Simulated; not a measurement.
# Hg2C8F12N, r2SCAN: a self-consistent calculation at fixed positions

Program: an electronic-structure code (development build), plane waves with its own PAW datasets. The cell is a crystal's, with a point defect. It was generated, and needn't be a real material.

## Input

Lengths are in Å, energies in eV and positions fractional. Keys for the starting density, mixing and convergence are left out.

```yaml
crystal:
  lattice:
    - [6.007772, 3.142225, 5.647702]
    - [-1.780158, 5.539191, 0.093314]
    - [-2.093681, -2.227102, 5.598558]
  atoms:
    - { symbol: Hg, position: [0.00033, 0.001891, 0.002085] }
    - { symbol: Hg, position: [0.498164, 0.500318, 0.502093] }
    - { symbol: C, position: [0.104091, 0.023189, 0.703258] }
    - { symbol: C, position: [0.605226, 0.525887, 0.200982] }
    - { symbol: C, position: [0.39665, 0.468311, 0.794029] }
    - { symbol: C, position: [0.896124, 0.973358, 0.294453] }
    - { symbol: F, position: [0.197422, 0.816916, 0.550354] }
    - { symbol: F, position: [0.694461, 0.315641, 0.047717] }
    - { symbol: F, position: [0.307346, 0.681017, 0.951728] }
    - { symbol: F, position: [0.806074, 0.18043, 0.449913] }
    - { symbol: C, position: [0.097813, 0.225815, 0.640539] }
    - { symbol: C, position: [0.59813, 0.723321, 0.140499] }
    - { symbol: C, position: [0.402681, 0.270859, 0.863279] }
    - { symbol: C, position: [0.90307, 0.771221, 0.356767] }
    - { symbol: F, position: [0.16608, 0.245985, 0.448926] }
    - { symbol: F, position: [0.665856, 0.741633, 0.951178] }
    - { symbol: F, position: [0.334008, 0.257838, 0.048873] }
    - { symbol: F, position: [0.837445, 0.754657, 0.548083] }
    - { symbol: F, position: [0.012569, 0.442636, 0.770419] }
    - { symbol: F, position: [0.51531, 0.942986, 0.269934] }
    - { symbol: F, position: [0.485767, 0.056951, 0.730987] }
    - { symbol: F, position: [0.986011, 0.550113, 0.233506] }
    - { symbol: "N", position: [0.677337, 0.966109, 0.485601] }
kpoints:
  mp_grid: { grid: [2, 3, 3], shift: [0.5, 0.5, 0.0] }
magnetization:
  spin_polarized: false
scf:
  occupations: { method: fermi_dirac }
  lower_state_search: "off"
hamiltonian:
  pseudopotentials: { kind: paw }
  xc: r2scan
basis:
  ecutwfc: 500
```

## Result

- Free energy: -39742.8320 eV per cell, -1727.9492 eV per atom (its zero depends on the PAW datasets)
- Energy extrapolated to zero smearing: -39742.6987 eV per cell
- Valence electrons: 161
- k-points at the start of the run: 9
- Spin: not polarised

Electrons near each atom are the smooth valence density's integral over a sphere (radii in Å: Hg 1.40, C 1.06, F 0.96, N 1.02). The spheres may overlap, only waves up to 11 Å⁻¹ are summed, and the values aren't ionic charges.

| Atom | Electrons |
|---|---|
| Hg 1 | 19.00 |
| Hg 2 | 18.98 |
| C 3 | 4.77 |
| C 4 | 4.82 |
| C 5 | 4.74 |
| C 6 | 4.82 |
| F 7 | 6.81 |
| F 8 | 6.81 |
| F 9 | 6.80 |
| F 10 | 6.82 |
| C 11 | 5.53 |
| C 12 | 5.69 |
| C 13 | 5.85 |
| C 14 | 5.63 |
| F 15 | 6.93 |
| F 16 | 6.95 |
| F 17 | 6.99 |
| F 18 | 6.97 |
| F 19 | 6.84 |
| F 20 | 6.84 |
| F 21 | 6.86 |
| F 22 | 6.83 |
| N 23 | 4.43 |

Long-wave Fourier components of the smooth valence density, as its integral over the cell times exp(-iG·r), in electrons:

| h k l | d, Å | Re | Im |
|---|---|---|---|
| 1 0 0 | 8.451 | -2.26 | 4.05 |
| 0 0 1 | 6.022 | -4.34 | -0.54 |
| 1 0 1 | 5.623 | 25.4 | -3.92 |
| 0 1 0 | 5.568 | 3.94 | 0.46 |
| 1 1 0 | 5.137 | 13.5 | 3.18 |
| 0 1 -1 | 4.739 | 4.72 | -0.75 |
| 1 0 -1 | 4.406 | -7.54 | -3.01 |
| 1 -1 0 | 4.279 | 30.3 | 4.49 |
| 2 0 0 | 4.226 | 28.8 | -2.68 |
| 1 -1 1 | 4.191 | 2.26 | -3.87 |
| 1 1 -1 | 4.079 | 2.57 | -4.12 |
| 2 0 1 | 3.963 | 1.64 | 2.84 |
| 1 1 1 | 3.758 | 2.71 | -2.92 |
| 2 1 0 | 3.739 | -1.84 | -4.26 |

This state isn't known to be the ground state.
